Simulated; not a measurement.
# B3La3Pt6, r2SCAN: a self-consistent calculation at fixed positions

Program: an electronic-structure code (development build), plane waves with its own PAW datasets. The cell is strained, with displaced atoms. It was generated, and needn't be a real material.

## Input

Lengths are in Å, energies in eV and positions fractional. Keys for the starting density, mixing and convergence are left out.

```yaml
crystal:
  lattice:
    - [5.507259, 0.084454, 0.076924]
    - [-2.68049, 4.679794, 0.028682]
    - [0.110016, 0.110884, 7.970319]
  atoms:
    - { symbol: B, position: [0.495568, 0.007492, 0.493484] }
    - { symbol: B, position: [0.50711, 0.50458, 0.819248] }
    - { symbol: B, position: [0.999375, 0.509394, 0.171953] }
    - { symbol: La, position: [0.478153, 0.998724, 0.008972] }
    - { symbol: La, position: [0.499173, 0.499771, 0.33355] }
    - { symbol: La, position: [0.005638, 0.498969, 0.662506] }
    - { symbol: Pt, position: [0.143617, 0.295672, 0.015151] }
    - { symbol: Pt, position: [0.869439, 0.178438, 0.330494] }
    - { symbol: Pt, position: [0.700639, 0.834555, 0.666365] }
    - { symbol: Pt, position: [0.843879, 0.699158, 0.004391] }
    - { symbol: Pt, position: [0.157578, 0.846218, 0.334999] }
    - { symbol: Pt, position: [0.313116, 0.16248, 0.662817] }
kpoints:
  mp_grid: { grid: [4, 4, 3], shift: [0.0, 0.5, 0.0] }
magnetization:
  spin_polarized: false
scf:
  occupations: { method: fermi_dirac }
  lower_state_search: "off"
hamiltonian:
  pseudopotentials: { kind: paw }
  xc: r2scan
basis:
  ecutwfc: 500
```

## Result

- Free energy: -94495.7643 eV per cell, -7874.6470 eV per atom (its zero depends on the PAW datasets)
- Energy extrapolated to zero smearing: -94495.7020 eV per cell
- Valence electrons: 150
- k-points at the start of the run: 24
- Spin: not polarised

Electrons near each atom are the smooth valence density's integral over a sphere (radii in Å: B 1.15, La 1.40, Pt 1.40). The spheres may overlap, only waves up to 11 Å⁻¹ are summed, and the values aren't ionic charges.

| Atom | Electrons |
|---|---|
| B 1 | 3.08 |
| B 2 | 3.18 |
| B 3 | 3.38 |
| La 4 | 8.26 |
| La 5 | 8.29 |
| La 6 | 8.27 |
| Pt 7 | 17.19 |
| Pt 8 | 17.31 |
| Pt 9 | 17.26 |
| Pt 10 | 17.19 |
| Pt 11 | 17.30 |
| Pt 12 | 17.28 |

Long-wave Fourier components of the smooth valence density, as the integral over the cell of the density times exp(-iG·r), in electrons:

| h k l | d, Å | Re | Im |
|---|---|---|---|
| 0 0 1 | 7.966 | -0.86 | -3.02 |
| 1 0 0 | 4.818 | 15.9 | -1.65 |
| 0 1 0 | 4.719 | 11.6 | -1.05 |
| 1 -1 0 | 4.693 | 15.7 | -1.41 |
| 1 0 1 | 4.194 | 6.18 | -15.3 |
| 0 1 1 | 4.110 | -15.7 | 0.88 |
| 1 -1 1 | 4.060 | 9.78 | 16.3 |
| 1 0 -1 | 4.055 | 10.7 | 17.3 |
| 1 -1 -1 | 4.027 | 7.12 | -15.4 |
| 0 1 -1 | 4.012 | -11.3 | 0.26 |
| 0 0 2 | 3.983 | 0.06 | -4.54 |
| 1 0 2 | 3.128 | 4.45 | 7.38 |
| 0 1 2 | 3.086 | -7.57 | 0.66 |
| 1 -1 2 | 3.051 | 5.51 | -12.1 |

This state isn't known to be the ground state.
